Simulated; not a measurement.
# K2Br2, PBE: a self-consistent calculation at fixed positions

Program: an electronic-structure code (development build), plane waves with its own PAW datasets. The cell is strained, with displaced atoms. It was generated, and needn't be a real material.

## Input

Lengths are in Å, energies in eV and positions fractional. Keys for the starting density, mixing and convergence are left out.

```yaml
crystal:
  lattice:
    - [-3.272451, 0.130011, 3.273737]
    - [3.24881, 0.073442, 3.250096]
    - [-0.056569, 6.574192, 0.203453]
  atoms:
    - { symbol: K, position: [0.96586, 0.00714, 0.025537] }
    - { symbol: K, position: [0.530019, 0.38471, 0.503736] }
    - { symbol: Br, position: [0.053488, 0.041048, 0.471589] }
    - { symbol: Br, position: [0.489025, 0.521807, 0.957393] }
kpoints:
  mp_grid: { grid: [4, 4, 3], shift: [0.5, 0.5, 0.0] }
magnetization:
  spin_polarized: false
scf:
  occupations: { method: fermi_dirac }
  lower_state_search: "off"
hamiltonian:
  pseudopotentials: { kind: paw }
  xc: pbe
basis:
  ecutwfc: 420
```

## Result

- Free energy: -8648.3707 eV per cell, -2162.0927 eV per atom (its zero depends on the PAW datasets)
- Energy extrapolated to zero smearing: -8648.3707 eV per cell
- Valence electrons: 32
- k-points at the start of the run: 24
- Spin: not polarised

Electrons near each atom are the smooth valence density's integral over a sphere (radii in Å: K 1.40, Br 1.40). The spheres may overlap, only waves up to 11 Å⁻¹ are summed, and the values aren't ionic charges.

| Atom | Electrons |
|---|---|
| K 1 | 7.84 |
| K 2 | 7.91 |
| Br 3 | 6.17 |
| Br 4 | 6.11 |

Long-wave Fourier components of the smooth valence density, as its integral over the cell times exp(-iG·r), in electrons:

| h k l | d, Å | Re | Im |
|---|---|---|---|
| 0 0 1 | 6.564 | -0.22 | -0.51 |
| 1 0 0 | 4.623 | -0.29 | 0.68 |
| 0 1 0 | 4.594 | 1.54 | -5.35 |
| 1 0 1 | 3.884 | 3.84 | -1.70 |
| 0 1 1 | 3.821 | 2.24 | 2.47 |
| 0 1 -1 | 3.709 | 2.94 | 8.06 |
| 1 0 -1 | 3.684 | 3.96 | 3.97 |
| 0 0 2 | 3.282 | 16.8 | 0.97 |
| 1 -1 0 | 3.260 | 15.2 | -2.47 |
| 1 1 0 | 3.257 | 16.2 | 1.55 |
| 1 1 1 | 2.993 | 0.82 | -0.69 |
| 1 -1 1 | 2.940 | 1.70 | 5.45 |
| 1 -1 -1 | 2.900 | 1.44 | 6.33 |
| 1 1 -1 | 2.848 | 1.06 | 0.00 |

This state isn't known to be the ground state.
